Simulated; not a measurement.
# Cs2InGeBr6, a composed functional: a self-consistent calculation at fixed positions

Program: an electronic-structure code (development build), plane waves with its own PAW datasets. The cell is a known structure type with other elements put in, at an estimated volume. It was generated, and needn't be a real material.

## Input

Lengths are in Å, energies in eV and positions fractional. Keys for the starting density, mixing and convergence are left out.

```yaml
crystal:
  lattice:
    - [0.0, 5.350367, 5.350367]
    - [5.350367, 0.0, 5.350367]
    - [5.350367, 5.350367, 0.0]
  atoms:
    - { symbol: Cs, position: [0.25, 0.25, 0.25] }
    - { symbol: Cs, position: [0.75, 0.75, 0.75] }
    - { symbol: In, position: [0.0, 0.0, 0.0] }
    - { symbol: Ge, position: [0.5, 0.5, 0.5] }
    - { symbol: Br, position: [0.76021, 0.23979, 0.23979] }
    - { symbol: Br, position: [0.23979, 0.76021, 0.23979] }
    - { symbol: Br, position: [0.23979, 0.76021, 0.76021] }
    - { symbol: Br, position: [0.76021, 0.23979, 0.76021] }
    - { symbol: Br, position: [0.23979, 0.23979, 0.76021] }
    - { symbol: Br, position: [0.76021, 0.76021, 0.23979] }
kpoints:
  mp_grid: { grid: [2, 2, 2], shift: [0, 0, 0] }
magnetization:
  spin_polarized: false
scf:
  occupations: { method: fermi_dirac }
hamiltonian:
  pseudopotentials: { kind: paw }
  xc:
    exchange: pbe
    correlation: pbe
    exx: { coeff: 0.291, omega: 0.131 }
basis:
  ecutwfc: 420
```

## Result

The hybrid ran on the mesh above. Its free energy and density were then corrected to a 3×3×3 mesh, by adding the change that a PBE run showed between the two meshes.

- Free energy: -37974.3069 eV per cell, -3797.4307 eV per atom (its zero depends on the PAW datasets)
- Valence electrons: 87
- k-points at the start of the run: 3
- Spin: not polarised

Electrons near each atom are the smooth valence density's integral over a sphere (radii in Å: Cs 1.40, In 1.40, Ge 1.40, Br 1.40). The spheres may overlap, only waves up to 11 Å⁻¹ are summed, and the values aren't ionic charges.

| Atom | Electrons |
|---|---|
| Cs 1 | 6.70 |
| Cs 2 | 6.70 |
| In 3 | 11.65 |
| Ge 4 | 12.46 |
| Br 5 | 6.17 |
| Br 6 | 6.17 |
| Br 7 | 6.17 |
| Br 8 | 6.17 |
| Br 9 | 6.17 |
| Br 10 | 6.17 |

Long-wave Fourier components of the smooth valence density, as its integral over the cell times exp(-iG·r), in electrons:

| h k l | d, Å | Re | Im |
|---|---|---|---|
| 0 1 0 | 6.178 | 0.82 | 0.00 |
| 1 0 0 | 6.178 | 0.82 | 0.00 |
| 0 0 1 | 6.178 | 0.82 | 0.00 |
| 1 1 1 | 6.178 | 0.82 | 0.00 |
| 0 1 1 | 5.350 | 21.2 | 0.00 |
| 1 0 1 | 5.350 | 21.2 | 0.00 |
| 1 1 0 | 5.350 | 21.2 | 0.00 |
| 1 -1 0 | 3.783 | 20.2 | 0.00 |
| 1 1 2 | 3.783 | 20.2 | 0.00 |
| 1 2 1 | 3.783 | 20.2 | 0.00 |
| 2 1 1 | 3.783 | 20.2 | 0.00 |
| 0 1 -1 | 3.783 | 20.2 | 0.00 |
| 1 0 -1 | 3.783 | 20.2 | 0.00 |
| 0 2 1 | 3.226 | -2.37 | 0.00 |

This state isn't known to be the ground state.
